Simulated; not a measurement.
# AuDy2Si4Al6, PBE: a self-consistent calculation at fixed positions

Program: an electronic-structure code (development build), plane waves with its own PAW datasets. The cell is a slab in vacuum. It was generated, and needn't be a real material.

## Input

Lengths are in Å, energies in eV and positions fractional. Keys for the starting density, mixing and convergence are left out.

```yaml
crystal:
  lattice:
    - [17.385022, 0.0, 0.0]
    - [-0.997313, 7.307424, 0.0]
    - [0.0, 0.0, 12.877911]
  atoms:
    - { symbol: Au, position: [0.992599, 0.263227, 0.07141] }
    - { symbol: Dy, position: [0.308566, 0.662917, 0.1054] }
    - { symbol: Dy, position: [0.701759, 0.846647, 0.116923] }
    - { symbol: Si, position: [0.415503, 0.384969, 0.080383] }
    - { symbol: Si, position: [0.571479, 0.125339, 0.092608] }
    - { symbol: Si, position: [0.190988, 0.998965, 0.078958] }
    - { symbol: Si, position: [0.797526, 0.490266, 0.096057] }
    - { symbol: Al, position: [0.047415, 0.943122, 0.077804] }
    - { symbol: Al, position: [0.967518, 0.57028, 0.067742] }
    - { symbol: Al, position: [0.163112, 0.335701, 0.115809] }
    - { symbol: Al, position: [0.849717, 0.197636, 0.093034] }
    - { symbol: Al, position: [0.43536, 0.043629, 0.084532] }
    - { symbol: Al, position: [0.539272, 0.470578, 0.051902] }
kpoints:
  mp_grid: { grid: [1, 3, 1], shift: [0.5, 0.0, 0.0] }
magnetization:
  spin_polarized: false
scf:
  occupations: { method: fermi_dirac }
  lower_state_search: "off"
hamiltonian:
  pseudopotentials: { kind: paw }
  xc: pbe
basis:
  ecutwfc: 420
```

## Result

- Free energy: -40107.2695 eV per cell, -3085.1746 eV per atom (its zero depends on the PAW datasets)
- Energy extrapolated to zero smearing: -40106.2752 eV per cell
- Valence electrons: 93
- k-points at the start of the run: 2
- Spin: not polarised

Electrons near each atom are the smooth valence density's integral over a sphere (radii in Å: Au 1.40, Dy 1.40, Si 1.40, Al 1.40). The spheres may overlap, only waves up to 11 Å⁻¹ are summed, and the values aren't ionic charges.

| Atom | Electrons |
|---|---|
| Au 1 | 17.92 |
| Dy 2 | 17.78 |
| Dy 3 | 17.74 |
| Si 4 | 3.20 |
| Si 5 | 2.97 |
| Si 6 | 2.94 |
| Si 7 | 2.89 |
| Al 8 | 1.81 |
| Al 9 | 1.86 |
| Al 10 | 1.70 |
| Al 11 | 1.93 |
| Al 12 | 1.92 |
| Al 13 | 1.96 |

Long-wave Fourier components of the smooth valence density, as its integral over the cell times exp(-iG·r), in electrons:

| h k l | d, Å | Re | Im |
|---|---|---|---|
| 1 0 0 | 17.225 | 4.89 | 0.27 |
| 0 0 1 | 12.878 | 73.2 | -48.5 |
| 1 0 1 | 10.314 | 6.84 | -0.35 |
| 1 0 -1 | 10.314 | 4.54 | -0.76 |
| 2 0 0 | 8.613 | -6.33 | 3.85 |
| 0 1 0 | 7.307 | -1.10 | 4.21 |
| 2 0 1 | 7.159 | -0.42 | 12.9 |
| 2 0 -1 | 7.159 | -3.17 | -5.48 |
| 1 -1 0 | 7.080 | -2.00 | 36.0 |
| 0 0 2 | 6.439 | 28.6 | -69.2 |
| 1 1 0 | 6.422 | 0.33 | -9.14 |
| 0 1 1 | 6.356 | 5.57 | 0.54 |
| 0 1 -1 | 6.356 | -8.56 | 1.33 |
| 1 -1 1 | 6.204 | 19.0 | 29.2 |

This state isn't known to be the ground state.
